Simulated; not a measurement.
# La3Co6B6, a composed functional: a self-consistent calculation at fixed positions

Program: an electronic-structure code (development build), plane waves with its own PAW datasets. The cell is a slab in vacuum. It was generated, and needn't be a real material.

## Input

Lengths are in Å, energies in eV and positions fractional. Keys for the starting density, mixing and convergence are left out.

```yaml
crystal:
  lattice:
    - [3.495167, 0.0, 0.0]
    - [1.934572, -5.344583, 0.0]
    - [0.0, 0.0, 26.29909313]
  atoms:
    - { symbol: La, position: [0.030476, 0.874518, 0.371952] }
    - { symbol: La, position: [0.155513, 0.629628, 0.49765168] }
    - { symbol: La, position: [0.277595, 0.417331, 0.62649534] }
    - { symbol: Co, position: [0.313182, 0.317121, 0.407442] }
    - { symbol: Co, position: [0.428637, 0.073297, 0.53281649] }
    - { symbol: Co, position: [0.563641, 0.839034, 0.65841088] }
    - { symbol: Co, position: [0.829898, 0.408042, 0.34363623] }
    - { symbol: Co, position: [0.853805, 0.181814, 0.46758734] }
    - { symbol: Co, position: [0.987193, 0.946792, 0.59478105] }
    - { symbol: B, position: [0.365196, 0.257198, 0.32320506] }
    - { symbol: B, position: [0.50258, 0.968342, 0.45065732] }
    - { symbol: B, position: [0.597915, 0.706311, 0.58197525] }
    - { symbol: B, position: [0.716316, 0.543066, 0.41997391] }
    - { symbol: B, position: [0.857667, 0.291572, 0.55095665] }
    - { symbol: B, position: [0.920105, 0.04395, 0.67679494] }
kpoints:
  mp_grid: { grid: [6, 4, 1], shift: [0.5, 0.0, 0.0] }
magnetization:
  spin_polarized: false
scf:
  occupations: { method: fermi_dirac }
  lower_state_search: "off"
hamiltonian:
  pseudopotentials: { kind: paw }
  xc: { exchange: { pbe: 0.78, b88: 0.22 }, correlation: pbe }
efield:
  axis: 3
  dipole_correction: true
  amplitude: 0.067
basis:
  ecutwfc: 420
```

## Result

- Free energy: -50467.3968 eV per cell, -3364.4931 eV per atom (its zero depends on the PAW datasets)
- Energy extrapolated to zero smearing: -50467.2040 eV per cell
- Valence electrons: 153
- k-points at the start of the run: 12
- Spin: not polarised

Electrons near each atom are the smooth valence density's integral over a sphere (radii in Å: La 1.40, Co 1.39, B 1.15). The spheres may overlap, only waves up to 11 Å⁻¹ are summed, and the values aren't ionic charges.

| Atom | Electrons |
|---|---|
| La 1 | 8.35 |
| La 2 | 8.44 |
| La 3 | 8.40 |
| Co 4 | 17.19 |
| Co 5 | 17.06 |
| Co 6 | 16.83 |
| Co 7 | 17.05 |
| Co 8 | 17.10 |
| Co 9 | 17.08 |
| B 10 | 2.72 |
| B 11 | 2.83 |
| B 12 | 2.81 |
| B 13 | 2.81 |
| B 14 | 2.80 |
| B 15 | 2.50 |

Long-wave Fourier components of the smooth valence density, as its integral over the cell times exp(-iG·r), in electrons:

| h k l | d, Å | Re | Im |
|---|---|---|---|
| 0 0 1 | 26.299 | -119 | 0.17 |
| 0 0 2 | 13.149 | 44.2 | 0.13 |
| 0 0 3 | 8.766 | 18.1 | -0.80 |
| 0 0 4 | 6.575 | -33.1 | 1.27 |
| 0 1 0 | 5.345 | 18.0 | -19.9 |
| 0 0 5 | 5.260 | 10.1 | -1.20 |
| 0 1 1 | 5.237 | -42.1 | 43.3 |
| 0 1 -1 | 5.237 | 7.05 | -4.83 |
| 0 1 2 | 4.951 | 47.5 | -48.3 |
| 0 1 -2 | 4.951 | -15.4 | 13.7 |
| 0 1 3 | 4.563 | -32.0 | 32.9 |
| 0 1 -3 | 4.563 | 5.63 | -5.40 |
| 0 0 6 | 4.383 | 16.0 | 0.89 |
| 0 1 4 | 4.147 | 9.00 | -10.3 |

This state isn't known to be the ground state.
